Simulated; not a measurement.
# TlLu, r2SCAN: a self-consistent calculation at fixed positions

Program: an electronic-structure code (development build), plane waves with its own PAW datasets. The cell is a known structure type with other elements put in, then strained and with its atoms displaced. It was generated, and needn't be a real material.

## Input

Lengths are in Å, energies in eV and positions fractional. Keys for the starting density, mixing and convergence are left out.

```yaml
crystal:
  lattice:
    - [3.724176, 0.002796, 0.038434]
    - [0.002796, 3.687424, -0.013077]
    - [0.038434, -0.013077, 3.735155]
  atoms:
    - { symbol: Tl, position: [0.969615, 0.001503, 0.004152] }
    - { symbol: Lu, position: [0.497852, 0.496923, 0.510741] }
kpoints:
  mp_grid: { grid: [5, 5, 5], shift: [0.5, 0.0, 0.5] }
magnetization:
  spin_polarized: false
scf:
  occupations: { method: fermi_dirac, width: 0.0131 }
  lower_state_search: "off"
hamiltonian:
  pseudopotentials: { kind: paw }
  xc: r2scan
basis:
  ecutwfc: 500
```

## Result

- Free energy: -26202.8596 eV per cell, -13101.4298 eV per atom (its zero depends on the PAW datasets)
- Energy extrapolated to zero smearing: -26202.8591 eV per cell
- Valence electrons: 38
- k-points at the start of the run: 63
- Spin: not polarised

Electrons near each atom are the smooth valence density's integral over a sphere (radii in Å: Tl 1.40, Lu 1.40). The spheres may overlap, only waves up to 11 Å⁻¹ are summed, and the values aren't ionic charges.

| Atom | Electrons |
|---|---|
| Tl 1 | 11.47 |
| Lu 2 | 22.78 |

Long-wave Fourier components of the smooth valence density, as its integral over the cell times exp(-iG·r), in electrons:

| h k l | d, Å | Re | Im |
|---|---|---|---|
| 0 0 1 | 3.735 | -10.6 | 1.07 |
| 1 0 0 | 3.724 | -10.8 | 1.37 |
| 0 1 0 | 3.687 | -10.6 | -0.45 |
| 1 0 1 | 2.664 | 21.8 | 0.13 |
| 0 1 -1 | 2.633 | 21.6 | 1.47 |
| 1 1 0 | 2.622 | 21.5 | 1.57 |
| 1 -1 0 | 2.618 | 21.4 | 1.07 |
| 0 1 1 | 2.615 | 21.5 | -0.96 |
| 1 0 -1 | 2.610 | 21.3 | 2.52 |
| 1 -1 1 | 2.164 | -9.32 | 1.74 |
| 1 1 1 | 2.156 | -9.31 | 1.13 |
| 1 1 -1 | 2.136 | -9.27 | -0.48 |
| 1 -1 -1 | 2.124 | -9.30 | 0.11 |
| 0 0 2 | 1.867 | 14.9 | -1.75 |

This state isn't known to be the ground state.
